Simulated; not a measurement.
# ZrN, PBE: a self-consistent calculation at fixed positions

Program: an electronic-structure code (development build), plane waves with its own PAW datasets. The cell is a known structure type with other elements put in, at an estimated volume. It was generated, and needn't be a real material.

## Input

Lengths are in Å, energies in eV and positions fractional. Keys for the starting density, mixing and convergence are left out.

```yaml
crystal:
  lattice:
    - [3.137893, 0.0, 0.0]
    - [0.0, 3.137893, 0.0]
    - [0.0, 0.0, 3.137893]
  atoms:
    - { symbol: Zr, position: [0.5, 0.5, 0.5] }
    - { symbol: "N", position: [0.0, 0.0, 0.0] }
kpoints:
  mp_grid: { grid: [6, 6, 6], shift: [0.0, 0.0, 0.0] }
magnetization:
  spin_polarized: false
scf:
  occupations: { method: fermi_dirac }
  lower_state_search: "off"
hamiltonian:
  pseudopotentials: { kind: paw }
  xc: pbe
basis:
  ecutwfc: 420
```

## Result

- Free energy: -4568.3644 eV per cell, -2284.1822 eV per atom (its zero depends on the PAW datasets)
- Energy extrapolated to zero smearing: -4568.3428 eV per cell
- Valence electrons: 17
- k-points at the start of the run: 20
- Spin: not polarised

Electrons near each atom are the smooth valence density's integral over a sphere (radii in Å: Zr 1.40, N 1.02). The spheres may overlap, only waves up to 11 Å⁻¹ are summed, and the values aren't ionic charges.

| Atom | Electrons |
|---|---|
| Zr 1 | 9.81 |
| N 2 | 4.56 |

Long-wave Fourier components of the smooth valence density, as its integral over the cell times exp(-iG·r), in electrons:

| h k l | d, Å | Re | Im |
|---|---|---|---|
| 0 0 1 | 3.138 | -2.60 | 0.00 |
| 0 1 0 | 3.138 | -2.60 | 0.00 |
| 1 0 0 | 3.138 | -2.60 | 0.00 |
| 0 1 1 | 2.219 | 6.20 | 0.00 |
| 0 1 -1 | 2.219 | 6.20 | 0.00 |
| 1 0 1 | 2.219 | 6.20 | 0.00 |
| 1 0 -1 | 2.219 | 6.20 | 0.00 |
| 1 1 0 | 2.219 | 6.20 | 0.00 |
| 1 -1 0 | 2.219 | 6.20 | 0.00 |
| 1 1 1 | 1.812 | -0.97 | 0.00 |
| 1 1 -1 | 1.812 | -0.97 | 0.00 |
| 1 -1 1 | 1.812 | -0.97 | 0.00 |
| 1 -1 -1 | 1.812 | -0.97 | 0.00 |
| 0 0 2 | 1.569 | 2.83 | 0.00 |

This state isn't known to be the ground state.
